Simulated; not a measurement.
# W2O4, PBE +U: a self-consistent calculation at fixed positions

Program: an electronic-structure code (development build), plane waves with its own PAW datasets. The cell is a known structure type with other elements put in, at an estimated volume. It was generated, and needn't be a real material.

## Input

Lengths are in Å, energies in eV and positions fractional. Keys for the starting density, mixing and convergence are left out.

```yaml
crystal:
  lattice:
    - [4.60423887, 0.0, 0.0]
    - [0.0, 4.60423887, 0.0]
    - [0.0, 0.0, 3.02660414]
  atoms:
    - { symbol: W, position: [0.0, 0.0, 0.0], spin: 2.0 }
    - { symbol: W, position: [0.5, 0.5, 0.5], spin: 2.0 }
    - { symbol: O, position: [0.304, 0.304, 0.0] }
    - { symbol: O, position: [0.696, 0.696, 0.0] }
    - { symbol: O, position: [0.804, 0.196, 0.5] }
    - { symbol: O, position: [0.196, 0.804, 0.5] }
kpoints:
  mp_grid: { grid: [4, 4, 6], shift: [0.0, 0.0, 0.0] }
magnetization:
  spin_polarized: true
scf:
  occupations: { method: fermi_dirac, width: 0.0182 }
hamiltonian:
  pseudopotentials: { kind: paw }
  xc: pbe
  hubbard:
    projectors: all-electron-ortho-atomic
    sites: [{ species: W, l: d, u_eff: 1.99 }]
basis:
  ecutwfc: 420
```

## Result

- Free energy: -23034.8207 eV per cell, -3839.1368 eV per atom (its zero depends on the PAW datasets)
- Energy extrapolated to zero smearing: -23034.8201 eV per cell
- Valence electrons: 52
- k-points at the start of the run: 24
- Spin: collinear
- Total spin moment of the cell: about 4.0 μB

Electrons near each atom are the smooth valence density's integral over a sphere (radii in Å: W 1.40, O 0.95). The spheres may overlap, only waves up to 11 Å⁻¹ are summed, and the values aren't ionic charges. The spin moments are the program's own, from other spheres that don't overlap.

| Atom | Electrons | Spin moment, μB |
|---|---|---|
| W 1 | 13.25 | 0.96 |
| W 2 | 13.25 | 0.96 |
| O 3 | 5.90 | 0.02 |
| O 4 | 5.90 | 0.02 |
| O 5 | 5.90 | 0.02 |
| O 6 | 5.90 | 0.02 |

Long-wave Fourier components of the smooth valence density, as its integral over the cell times exp(-iG·r), in electrons:

| h k l | d, Å | Re | Im |
|---|---|---|---|
| 1 1 0 | 3.256 | 17.8 | 0.00 |
| 1 -1 0 | 3.256 | 17.8 | 0.00 |
| 0 1 1 | 2.529 | 6.51 | 0.00 |
| 0 1 -1 | 2.529 | 6.51 | 0.00 |
| 1 0 1 | 2.529 | 6.51 | 0.00 |
| 1 0 -1 | 2.529 | 6.51 | 0.00 |
| 0 2 0 | 2.302 | -0.90 | 0.00 |
| 2 0 0 | 2.302 | -0.90 | 0.00 |
| 1 1 1 | 2.217 | -12.3 | 0.00 |
| 1 1 -1 | 2.217 | -12.3 | 0.00 |
| 1 -1 1 | 2.217 | 12.3 | 0.00 |
| 1 -1 -1 | 2.217 | 12.3 | 0.00 |
| 1 2 0 | 2.059 | 7.58 | 0.00 |
| 1 -2 0 | 2.059 | -7.58 | 0.00 |

This state isn't known to be the ground state.
